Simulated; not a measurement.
# NC2H5, PBE: a self-consistent calculation at fixed positions

Program: an electronic-structure code (development build), plane waves with its own PAW datasets. The system is an isolated atom, molecule or cluster in a periodic box.

## Input

Lengths are in Å, energies in eV and positions fractional. Keys for the starting density, mixing and convergence are left out.

```yaml
crystal:
  lattice:
    - [11.874396, 0.0, 0.0]
    - [0.0, 11.098602, 0.0]
    - [0.0, 0.0, 9.838247]
  atoms:
    - { symbol: "N", position: [0.384594593, 0.544299475, 0.501706021] }
    - { symbol: C, position: [0.512146946, 0.544456449, 0.544569167] }
    - { symbol: C, position: [0.567355088, 0.445628555, 0.525433247] }
    - { symbol: H, position: [0.346212484, 0.591405012, 0.582134479] }
    - { symbol: H, position: [0.387163982, 0.604401677, 0.417865521] }
    - { symbol: H, position: [0.547631547, 0.629587197, 0.576753595] }
    - { symbol: H, position: [0.653787516, 0.440121764, 0.558910976] }
    - { symbol: H, position: [0.529550461, 0.370412803, 0.487461906] }
kpoints:
  mp_grid: { grid: [1, 1, 1], shift: [0.0, 0.0, 0.0] }
magnetization:
  spin_polarized: false
scf:
  occupations: { method: gaussian, width: 0.1987 }
  lower_state_search: "off"
hamiltonian:
  pseudopotentials: { kind: paw }
  xc: pbe
basis:
  ecutwfc: 420
```

## Result

- Free energy: -964.9357 eV per cell, -120.6170 eV per atom (its zero depends on the PAW datasets)
- Energy extrapolated to zero smearing: -964.9357 eV per cell
- Valence electrons: 18
- k-points at the start of the run: 1
- Spin: not polarised

Electrons near each atom are the smooth valence density's integral over a sphere (radii in Å: N 1.02, C 1.06, H 0.66). The spheres may overlap, only waves up to 11 Å⁻¹ are summed, and the values aren't ionic charges.

| Atom | Electrons |
|---|---|
| N 1 | 5.25 |
| C 2 | 4.59 |
| C 3 | 4.76 |
| H 4 | 0.91 |
| H 5 | 0.89 |
| H 6 | 0.88 |
| H 7 | 0.88 |
| H 8 | 0.96 |

Long-wave Fourier components of the smooth valence density, as its integral over the cell times exp(-iG·r), in electrons:

| h k l | d, Å | Re | Im |
|---|---|---|---|
| 1 0 0 | 11.874 | -14.7 | -1.55 |
| 0 1 0 | 11.099 | -15.9 | 1.71 |
| 0 0 1 | 9.838 | -16.6 | 2.38 |
| 1 1 0 | 8.108 | 15.1 | 0.19 |
| 1 -1 0 | 8.108 | 10.8 | 2.72 |
| 1 0 1 | 7.576 | 13.0 | -0.55 |
| 1 0 -1 | 7.576 | 14.2 | 3.52 |
| 0 1 1 | 7.362 | 14.4 | -3.58 |
| 0 1 -1 | 7.362 | 14.9 | 0.63 |
| 1 1 1 | 6.257 | -13.2 | 1.57 |
| 1 1 -1 | 6.257 | -14.8 | -2.21 |
| 1 -1 1 | 6.257 | -9.72 | -0.77 |
| 1 -1 -1 | 6.257 | -10.2 | -4.18 |
| 2 0 0 | 5.937 | 7.31 | 1.36 |

This state isn't known to be the ground state.
